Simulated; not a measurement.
# O3CeV, PBEsol with spin-orbit coupling: a self-consistent calculation at fixed positions

Program: an electronic-structure code (development build), plane waves with its own PAW datasets. The cell is a known structure type with other elements put in, at an estimated volume. It was generated, and needn't be a real material.

## Input

Lengths are in Å, energies in eV and positions fractional. Keys for the starting density, mixing and convergence are left out.

```yaml
crystal:
  lattice:
    - [3.879461, 0.0, 0.0]
    - [0.0, 3.879461, 0.0]
    - [0.0, 0.0, 3.879461]
  atoms:
    - { symbol: O, position: [0.5, 0.5, 0.0] }
    - { symbol: O, position: [0.0, 0.5, 0.5] }
    - { symbol: O, position: [0.5, 0.0, 0.5] }
    - { symbol: Ce, position: [0.0, 0.0, 0.0], spin: 1, spin_axis: [0.0, 0.0, 1.0] }
    - { symbol: V, position: [0.5, 0.5, 0.5], spin: -2, spin_axis: [0.0, 0.0, 1.0] }
kpoints:
  mp_grid: { grid: [5, 5, 5], shift: [0.0, 0.0, 0.0] }
magnetization:
  noncollinear: true
  spin_orbit: true
scf:
  occupations: { method: cold, width: 0.256 }
hamiltonian:
  pseudopotentials: { kind: paw_fr }
  xc: pbesol
basis:
  ecutwfc: 420
```

## Result

- Free energy: -11065.1070 eV per cell, -2213.0214 eV per atom (its zero depends on the PAW datasets)
- Energy extrapolated to zero smearing: -11065.0856 eV per cell
- Valence electrons: 43
- k-points at the start of the run: 18
- Spin: spinor wavefunctions
- Total spin moment of the cell: about (0.0, 0.0, 0.8) μB

Electrons near each atom are the smooth valence density's integral over a sphere (radii in Å: O 0.95, Ce 1.40, V 1.40). The spheres may overlap, only waves up to 11 Å⁻¹ are summed, and the values aren't ionic charges. The spin moments are the program's own, under a smooth weight round each atom that overlaps its neighbours', so an atom can show some of a neighbour's spin and they needn't add up to the total.

| Atom | Electrons | Spin moment (x, y, z), μB |
|---|---|---|
| O 1 | 5.71 | 0.00, 0.00, -0.01 |
| O 2 | 5.71 | 0.00, 0.00, -0.01 |
| O 3 | 5.71 | 0.00, 0.00, -0.01 |
| Ce 4 | 9.24 | 0.00, 0.00, 0.79 |
| V 5 | 13.50 | 0.00, 0.00, -0.10 |

Long-wave Fourier components of the smooth valence density, as the integral over the cell of the density times exp(-iG·r), in electrons:

| h k l | d, Å | Re | Im |
|---|---|---|---|
| 0 0 1 | 3.880 | -8.23 | 0.00 |
| 0 1 0 | 3.880 | -8.23 | 0.00 |
| 1 0 0 | 3.880 | -8.23 | 0.00 |
| 0 1 1 | 2.743 | 7.47 | 0.00 |
| 0 1 -1 | 2.743 | 7.47 | 0.00 |
| 1 0 1 | 2.743 | 7.47 | 0.00 |
| 1 0 -1 | 2.743 | 7.47 | 0.00 |
| 1 1 0 | 2.743 | 7.47 | 0.00 |
| 1 -1 0 | 2.743 | 7.47 | 0.00 |
| 1 1 1 | 2.240 | 6.40 | 0.00 |
| 1 1 -1 | 2.240 | 6.40 | 0.00 |
| 1 -1 1 | 2.240 | 6.40 | 0.00 |
| 1 -1 -1 | 2.240 | 6.40 | 0.00 |
| 0 0 2 | 1.940 | 15.4 | 0.00 |

This state isn't known to be the ground state. An open f shell has many self-consistent states, and a run often ends in a higher one.
